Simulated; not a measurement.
# S4CoMo2, PBE: a self-consistent calculation at fixed positions

Program: an electronic-structure code (development build), plane waves with its own PAW datasets. The cell is a crystal's, with a point defect. It was generated, and needn't be a real material.

## Input

Lengths are in Å, energies in eV and positions fractional. Keys for the starting density, mixing and convergence are left out.

```yaml
crystal:
  lattice:
    - [-0.030226, 3.212944, 0.040414]
    - [3.65305, -1.576888, 5.136925]
    - [2.837574, -0.089958, -5.178989]
  atoms:
    - { symbol: S, position: [0.986028, 0.008009, 0.98481] }
    - { symbol: S, position: [0.358881, 0.706764, 0.001846] }
    - { symbol: S, position: [0.649519, 0.271173, 0.969912] }
    - { symbol: S, position: [0.16673, 0.2008, 0.41931] }
    - { symbol: Co, position: [0.895715, 0.779938, 0.549083] }
    - { symbol: Mo, position: [0.26165, 0.518163, 0.320619] }
    - { symbol: Mo, position: [0.772916, 0.49423, 0.710207] }
kpoints:
  mp_grid: { grid: [6, 3, 4], shift: [0.0, 0.0, 0.0] }
magnetization:
  spin_polarized: false
scf:
  occupations: { method: cold, width: 0.0228 }
  lower_state_search: "off"
hamiltonian:
  pseudopotentials: { kind: paw }
  xc: pbe
basis:
  ecutwfc: 420
```

## Result

- Free energy: -18643.9522 eV per cell, -2663.4217 eV per atom (its zero depends on the PAW datasets)
- Energy extrapolated to zero smearing: -18643.9522 eV per cell
- Valence electrons: 69
- k-points at the start of the run: 38
- Spin: not polarised

Electrons near each atom are the smooth valence density's integral over a sphere (radii in Å: S 1.32, Co 1.39, Mo 1.40). The spheres may overlap, only waves up to 11 Å⁻¹ are summed, and the values aren't ionic charges.

| Atom | Electrons |
|---|---|
| S 1 | 5.50 |
| S 2 | 5.64 |
| S 3 | 5.55 |
| S 4 | 5.60 |
| Co 5 | 17.13 |
| Mo 6 | 13.01 |
| Mo 7 | 13.07 |

Long-wave Fourier components of the smooth valence density, as the integral over the cell of the density times exp(-iG·r), in electrons:

| h k l | d, Å | Re | Im |
|---|---|---|---|
| 0 1 0 | 5.668 | -16.1 | 11.3 |
| 0 0 1 | 5.302 | -12.8 | 4.41 |
| 0 1 -1 | 5.168 | 10.5 | -10.9 |
| 0 1 1 | 3.228 | 0.73 | -10.4 |
| 0 2 -1 | 3.138 | 10.3 | -1.22 |
| 1 -1 0 | 3.094 | 9.53 | -7.15 |
| 1 0 0 | 3.087 | 11.3 | 5.76 |
| 0 1 -2 | 2.950 | 5.65 | 11.0 |
| 1 0 -1 | 2.858 | 6.37 | -7.62 |
| 0 2 0 | 2.834 | -1.02 | 1.05 |
| 1 -1 1 | 2.785 | 5.30 | 7.16 |
| 0 0 2 | 2.651 | 6.51 | -1.90 |
| 0 2 -2 | 2.584 | -25.3 | -3.94 |
| 1 -1 -1 | 2.572 | -24.7 | 5.53 |

This state isn't known to be the ground state. Spin polarisation was switched off, and a magnetic state may lie much lower.
